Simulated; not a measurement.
# BaSnAg2Se4, PBE: a self-consistent calculation at fixed positions

Program: an electronic-structure code (development build), plane waves with its own PAW datasets. The cell is disordered. It was generated, and needn't be a real material.

## Input

Lengths are in Å, energies in eV and positions fractional. Keys for the starting density, mixing and convergence are left out.

```yaml
crystal:
  lattice:
    - [5.568353, 0.269642, 0.107299]
    - [0.538021, 8.079022, -1.43925]
    - [-0.411594, -0.2118, 5.096101]
  atoms:
    - { symbol: Ba, position: [0.079762, 0.210759, 0.281014] }
    - { symbol: Sn, position: [0.287033, 0.457578, 0.874798] }
    - { symbol: Ag, position: [0.547875, 0.531827, 0.407533] }
    - { symbol: Ag, position: [0.510055, 0.794299, 0.060747] }
    - { symbol: Se, position: [0.791796, 0.415727, 0.848676] }
    - { symbol: Se, position: [0.930254, 0.702505, 0.729588] }
    - { symbol: Se, position: [0.569455, 0.140671, 0.897465] }
    - { symbol: Se, position: [0.203086, 0.947002, 0.686078] }
kpoints:
  mp_grid: { grid: [3, 3, 4], shift: [0.0, 0.5, 0.0] }
magnetization:
  spin_polarized: false
scf:
  occupations: { method: fermi_dirac, width: 0.0101 }
  lower_state_search: "off"
hamiltonian:
  pseudopotentials: { kind: paw }
  xc: pbe
basis:
  ecutwfc: 420
```

## Result

- Free energy: -49033.1974 eV per cell, -6129.1497 eV per atom (its zero depends on the PAW datasets)
- Energy extrapolated to zero smearing: -49033.1950 eV per cell
- Valence electrons: 126
- k-points at the start of the run: 19
- Spin: not polarised

Electrons near each atom are the smooth valence density's integral over a sphere (radii in Å: Ba 1.40, Sn 1.40, Ag 1.40, Se 1.40). The spheres may overlap, only waves up to 11 Å⁻¹ are summed, and the values aren't ionic charges.

| Atom | Electrons |
|---|---|
| Ba 1 | 7.35 |
| Sn 2 | 12.19 |
| Ag 3 | 17.90 |
| Ag 4 | 17.83 |
| Se 5 | 14.99 |
| Se 6 | 14.85 |
| Se 7 | 14.87 |
| Se 8 | 14.86 |

Long-wave Fourier components of the smooth valence density, as its integral over the cell times exp(-iG·r), in electrons:

| h k l | d, Å | Re | Im |
|---|---|---|---|
| 0 1 0 | 7.983 | -16.4 | 9.39 |
| 1 0 0 | 5.538 | -21.4 | 3.42 |
| 0 0 1 | 4.987 | 19.9 | 32.3 |
| 1 1 0 | 4.775 | 5.79 | -18.5 |
| 0 1 -1 | 4.709 | 6.31 | -6.68 |
| 1 -1 0 | 4.354 | 1.09 | -14.1 |
| 0 2 0 | 3.992 | 8.25 | 3.96 |
| 0 1 1 | 3.872 | 4.20 | -2.89 |
| 1 0 -1 | 3.783 | -14.0 | -11.4 |
| 1 1 -1 | 3.771 | 0.10 | 11.2 |
| 1 0 1 | 3.634 | -13.9 | 23.5 |
| 0 2 -1 | 3.506 | -9.18 | 0.75 |
| 1 -1 1 | 3.429 | 8.70 | -2.36 |
| 1 2 0 | 3.400 | 1.39 | -6.89 |

This state isn't known to be the ground state.
